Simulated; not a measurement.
# Ca2C, a composed functional: a self-consistent calculation at fixed positions

Program: an electronic-structure code (development build), plane waves with its own PAW datasets. The cell is a known structure type with other elements put in, at an estimated volume. It was generated, and needn't be a real material.

## Input

Lengths are in Å, energies in eV and positions fractional. Keys for the starting density, mixing and convergence are left out.

```yaml
crystal:
  lattice:
    - [0.0, 2.941161, 2.941161]
    - [2.941161, 0.0, 2.941161]
    - [2.941161, 2.941161, 0.0]
  atoms:
    - { symbol: Ca, position: [0.25, 0.25, 0.25] }
    - { symbol: Ca, position: [0.75, 0.75, 0.75] }
    - { symbol: C, position: [0.0, 0.0, 0.0] }
kpoints:
  mp_grid: { grid: [5, 5, 5], shift: [0.0, 0.0, 0.0] }
magnetization:
  spin_polarized: false
scf:
  occupations: { method: fermi_dirac }
  lower_state_search: "off"
hamiltonian:
  pseudopotentials: { kind: paw }
  xc: { exchange: { rpw86: 0.36, b88: 0.64 }, correlation: lyp }
basis:
  ecutwfc: 420
```

## Result

- Free energy: -3907.1231 eV per cell, -1302.3744 eV per atom (its zero depends on the PAW datasets)
- Energy extrapolated to zero smearing: -3907.1098 eV per cell
- Valence electrons: 24
- k-points at the start of the run: 10
- Spin: not polarised

Electrons near each atom are the smooth valence density's integral over a sphere (radii in Å: Ca 1.40, C 1.06). The spheres may overlap, only waves up to 11 Å⁻¹ are summed, and the values aren't ionic charges.

| Atom | Electrons |
|---|---|
| Ca 1 | 8.78 |
| Ca 2 | 8.78 |
| C 3 | 3.70 |

Long-wave Fourier components of the smooth valence density, as its integral over the cell times exp(-iG·r), in electrons:

| h k l | d, Å | Re | Im |
|---|---|---|---|
| 0 0 1 | 3.396 | 2.99 | 0.00 |
| 0 1 0 | 3.396 | 2.99 | 0.00 |
| 1 0 0 | 3.396 | 2.99 | 0.00 |
| 1 1 1 | 3.396 | 2.99 | 0.00 |
| 0 1 1 | 2.941 | -8.68 | 0.00 |
| 1 0 1 | 2.941 | -8.68 | 0.00 |
| 1 1 0 | 2.941 | -8.68 | 0.00 |
| 0 1 -1 | 2.080 | 8.90 | 0.00 |
| 1 0 -1 | 2.080 | 8.90 | 0.00 |
| 1 1 2 | 2.080 | 8.90 | 0.00 |
| 1 2 1 | 2.080 | 8.90 | 0.00 |
| 1 -1 0 | 2.080 | 8.90 | 0.00 |
| 2 1 1 | 2.080 | 8.90 | 0.00 |
| 1 1 -1 | 1.774 | 0.74 | 0.00 |

This state isn't known to be the ground state.
